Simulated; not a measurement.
# Nd2Ga9SnCa2, PBE: a self-consistent calculation at fixed positions

Program: an electronic-structure code (development build), plane waves with its own PAW datasets. The cell is a crystal's, with a point defect. It was generated, and needn't be a real material.

## Input

Lengths are in Å, energies in eV and positions fractional. Keys for the starting density, mixing and convergence are left out.

```yaml
crystal:
  lattice:
    - [4.599371, 0.045633, -7.164148]
    - [0.016313, 4.595629, -0.018765]
    - [4.632489, -0.013006, 7.185345]
  atoms:
    - { symbol: Nd, position: [0.99781, 0.007328, 0.004984] }
    - { symbol: Nd, position: [0.485779, 0.008743, 0.490952] }
    - { symbol: Ga, position: [0.339295, 0.498937, 0.65101] }
    - { symbol: Ga, position: [0.845655, 0.495517, 0.150643] }
    - { symbol: Ga, position: [0.102476, 0.002261, 0.412383] }
    - { symbol: Ga, position: [0.595085, 0.984329, 0.907748] }
    - { symbol: Ga, position: [0.151144, 0.504954, 0.846203] }
    - { symbol: Ga, position: [0.655781, 0.493064, 0.348501] }
    - { symbol: Ga, position: [0.406036, 0.000831, 0.086952] }
    - { symbol: Sn, position: [0.906007, 0.002077, 0.593612] }
    - { symbol: Ga, position: [0.256506, 0.501051, 0.250222] }
    - { symbol: Ga, position: [0.750336, 0.512536, 0.751124] }
    - { symbol: Ca, position: [0.251649, 0.995034, 0.756629] }
    - { symbol: Ca, position: [0.750933, 0.008614, 0.251011] }
kpoints:
  mp_grid: { grid: [3, 4, 3], shift: [0.5, 0.0, 0.0] }
magnetization:
  spin_polarized: false
scf:
  occupations: { method: fermi_dirac }
  lower_state_search: "off"
hamiltonian:
  pseudopotentials: { kind: paw }
  xc: pbe
basis:
  ecutwfc: 420
```

## Result

- Free energy: -58364.6767 eV per cell, -4168.9055 eV per atom (its zero depends on the PAW datasets)
- Energy extrapolated to zero smearing: -58364.0609 eV per cell
- Valence electrons: 179
- k-points at the start of the run: 19
- Spin: not polarised

Electrons near each atom are the smooth valence density's integral over a sphere (radii in Å: Nd 1.40, Ga 1.40, Sn 1.40, Ca 1.40). The spheres may overlap, only waves up to 11 Å⁻¹ are summed, and the values aren't ionic charges.

| Atom | Electrons |
|---|---|
| Nd 1 | 11.58 |
| Nd 2 | 11.57 |
| Ga 3 | 11.96 |
| Ga 4 | 11.96 |
| Ga 5 | 12.01 |
| Ga 6 | 11.98 |
| Ga 7 | 11.98 |
| Ga 8 | 11.97 |
| Ga 9 | 11.99 |
| Sn 10 | 12.41 |
| Ga 11 | 11.80 |
| Ga 12 | 11.77 |
| Ca 13 | 9.14 |
| Ca 14 | 9.08 |

Long-wave Fourier components of the smooth valence density, as its integral over the cell times exp(-iG·r), in electrons:

| h k l | d, Å | Re | Im |
|---|---|---|---|
| 0 0 1 | 7.780 | -0.08 | 0.05 |
| 1 0 0 | 7.747 | 0.35 | -1.15 |
| 1 0 -1 | 7.175 | -5.51 | -0.04 |
| 1 0 1 | 4.616 | 13.1 | 2.86 |
| 0 1 0 | 4.595 | 12.8 | -0.05 |
| 1 0 -2 | 4.255 | -0.56 | 0.98 |
| 2 0 -1 | 4.239 | 0.34 | 0.01 |
| 1 1 0 | 3.971 | -0.69 | -1.84 |
| 0 1 1 | 3.959 | -2.16 | 1.01 |
| 0 1 -1 | 3.954 | 3.42 | 1.89 |
| 1 -1 0 | 3.934 | -0.75 | -0.57 |
| 0 0 2 | 3.890 | -13.4 | 1.47 |
| 1 1 -1 | 3.884 | -19.1 | 1.51 |
| 2 0 0 | 3.874 | -18.3 | 1.68 |

This state isn't known to be the ground state.
